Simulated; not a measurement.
# Bi2Rb2F12, r2SCAN: a self-consistent calculation at fixed positions

Program: an electronic-structure code (development build), plane waves with its own PAW datasets. The cell is a known structure type with other elements put in, at an estimated volume, with no exact symmetry. It was generated, and needn't be a real material.

## Input

Lengths are in Å, energies in eV and positions fractional. Keys for the starting density, mixing and convergence are left out.

```yaml
crystal:
  lattice:
    - [5.27146806, 0.0024162, -0.04937575]
    - [0.0024162, 5.22965366, 0.15420279]
    - [-0.09474292, 0.29588948, 10.38575574]
  atoms:
    - { symbol: Bi, position: [0.950529, 0.026252, 0.251548] }
    - { symbol: Bi, position: [0.02254, 0.994353, 0.759907] }
    - { symbol: Rb, position: [0.528753, 0.504439, 0.002402] }
    - { symbol: Rb, position: [0.466198, 0.535577, 0.51666] }
    - { symbol: F, position: [0.264645, 0.703926, 0.25764] }
    - { symbol: F, position: [0.719959, 0.699307, 0.721299] }
    - { symbol: F, position: [0.691305, 0.295693, 0.242355] }
    - { symbol: F, position: [0.249648, 0.28552, 0.750889] }
    - { symbol: F, position: [0.306391, 0.132639, 0.116675] }
    - { symbol: F, position: [0.098342, 0.755067, 0.885175] }
    - { symbol: F, position: [0.715072, 0.846057, 0.095566] }
    - { symbol: F, position: [0.905702, 0.264844, 0.889688] }
    - { symbol: F, position: [0.763115, 0.081151, 0.616029] }
    - { symbol: F, position: [0.881261, 0.747374, 0.390826] }
    - { symbol: F, position: [0.303429, 0.87386, 0.615396] }
    - { symbol: F, position: [0.11112, 0.32782, 0.397073] }
kpoints:
  mp_grid: { grid: [4, 4, 2], shift: [0.5, 0.0, 0.5] }
magnetization:
  spin_polarized: false
scf:
  occupations: { method: fermi_dirac }
  lower_state_search: "off"
hamiltonian:
  pseudopotentials: { kind: paw }
  xc: r2scan
basis:
  ecutwfc: 500
```

## Result

- Free energy: -41091.4486 eV per cell, -2568.2155 eV per atom (its zero depends on the PAW datasets)
- Energy extrapolated to zero smearing: -41091.4027 eV per cell
- Valence electrons: 132
- k-points at the start of the run: 16
- Spin: not polarised

Electrons near each atom are the smooth valence density's integral over a sphere (radii in Å: Bi 1.40, Rb 1.40, F 0.96). The spheres may overlap, only waves up to 11 Å⁻¹ are summed, and the values aren't ionic charges.

| Atom | Electrons |
|---|---|
| Bi 1 | 12.61 |
| Bi 2 | 13.28 |
| Rb 3 | 7.53 |
| Rb 4 | 7.54 |
| F 5 | 6.57 |
| F 6 | 6.64 |
| F 7 | 6.70 |
| F 8 | 6.74 |
| F 9 | 6.59 |
| F 10 | 6.83 |
| F 11 | 6.65 |
| F 12 | 6.69 |
| F 13 | 6.67 |
| F 14 | 6.67 |
| F 15 | 6.67 |
| F 16 | 6.59 |

Long-wave Fourier components of the smooth valence density, as its integral over the cell times exp(-iG·r), in electrons:

| h k l | d, Å | Re | Im |
|---|---|---|---|
| 0 0 1 | 10.371 | -0.35 | 1.69 |
| 1 0 0 | 5.271 | 19.9 | 1.77 |
| 0 1 0 | 5.223 | 16.8 | 2.82 |
| 0 0 2 | 5.186 | -25.2 | -2.33 |
| 0 1 1 | 4.777 | -1.02 | -0.56 |
| 1 0 -1 | 4.734 | -4.83 | -1.53 |
| 1 0 1 | 4.664 | 3.66 | 5.80 |
| 0 1 -1 | 4.560 | 4.15 | -6.86 |
| 0 1 2 | 3.791 | -18.5 | -13.0 |
| 1 0 -2 | 3.731 | -24.8 | -25.9 |
| 1 1 0 | 3.713 | 21.1 | 0.32 |
| 1 -1 0 | 3.707 | 25.9 | 6.15 |
| 1 0 2 | 3.663 | -18.1 | 26.9 |
| 0 1 -2 | 3.578 | -21.4 | 20.3 |

This state isn't known to be the ground state.
